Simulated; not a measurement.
# Tm2P4, PBE: a self-consistent calculation at fixed positions

Program: an electronic-structure code (development build), plane waves with its own PAW datasets. The cell is a known structure type with other elements put in, then strained and with its atoms displaced. It was generated, and needn't be a real material.

## Input

Lengths are in Å, energies in eV and positions fractional. Keys for the starting density, mixing and convergence are left out.

```yaml
crystal:
  lattice:
    - [4.112755, -0.039002, 0.030161]
    - [2.133069, -8.201725, 0.040051]
    - [-0.02913, 0.012265, -3.836481]
  atoms:
    - { symbol: Tm, position: [0.043541, 0.7801, 0.831134] }
    - { symbol: Tm, position: [0.829303, 0.190262, 0.177964] }
    - { symbol: P, position: [0.832311, 0.486877, 0.711814] }
    - { symbol: P, position: [0.302695, 0.460509, 0.229639] }
    - { symbol: P, position: [0.46766, 0.121448, 0.738807] }
    - { symbol: P, position: [0.500816, 0.945116, 0.269391] }
kpoints:
  mp_grid: { grid: [5, 3, 5], shift: [0.5, 0.0, 0.5] }
magnetization:
  spin_polarized: false
scf:
  occupations: { method: fermi_dirac }
  lower_state_search: "off"
hamiltonian:
  pseudopotentials: { kind: paw }
  xc: pbe
basis:
  ecutwfc: 420
```

## Result

- Free energy: -28848.7777 eV per cell, -4808.1296 eV per atom (its zero depends on the PAW datasets)
- Energy extrapolated to zero smearing: -28848.4399 eV per cell
- Valence electrons: 66
- k-points at the start of the run: 38
- Spin: not polarised

Electrons near each atom are the smooth valence density's integral over a sphere (radii in Å: Tm 1.40, P 1.39). The spheres may overlap, only waves up to 11 Å⁻¹ are summed, and the values aren't ionic charges.

| Atom | Electrons |
|---|---|
| Tm 1 | 20.80 |
| Tm 2 | 21.09 |
| P 3 | 4.18 |
| P 4 | 4.21 |
| P 5 | 4.66 |
| P 6 | 4.57 |

Long-wave Fourier components of the smooth valence density, as its integral over the cell times exp(-iG·r), in electrons:

| h k l | d, Å | Re | Im |
|---|---|---|---|
| 0 1 0 | 8.181 | 10.6 | -1.92 |
| 0 2 0 | 4.090 | -22.6 | -5.01 |
| 1 1 0 | 4.006 | 20.1 | 14.8 |
| 1 0 0 | 3.970 | 20.9 | 10.4 |
| 0 0 1 | 3.836 | 15.7 | -0.56 |
| 0 1 -1 | 3.481 | 31.0 | 4.58 |
| 0 1 1 | 3.465 | -22.5 | -2.17 |
| 1 2 0 | 3.313 | -10.1 | -5.45 |
| 1 -1 0 | 3.254 | -15.1 | -4.75 |
| 0 2 -1 | 2.807 | -0.85 | 1.57 |
| 1 1 -1 | 2.793 | 22.3 | 14.6 |
| 0 2 1 | 2.790 | -23.1 | -5.10 |
| 1 0 -1 | 2.777 | -2.82 | -4.16 |
| 1 1 1 | 2.749 | -1.74 | -1.80 |

This state isn't known to be the ground state.
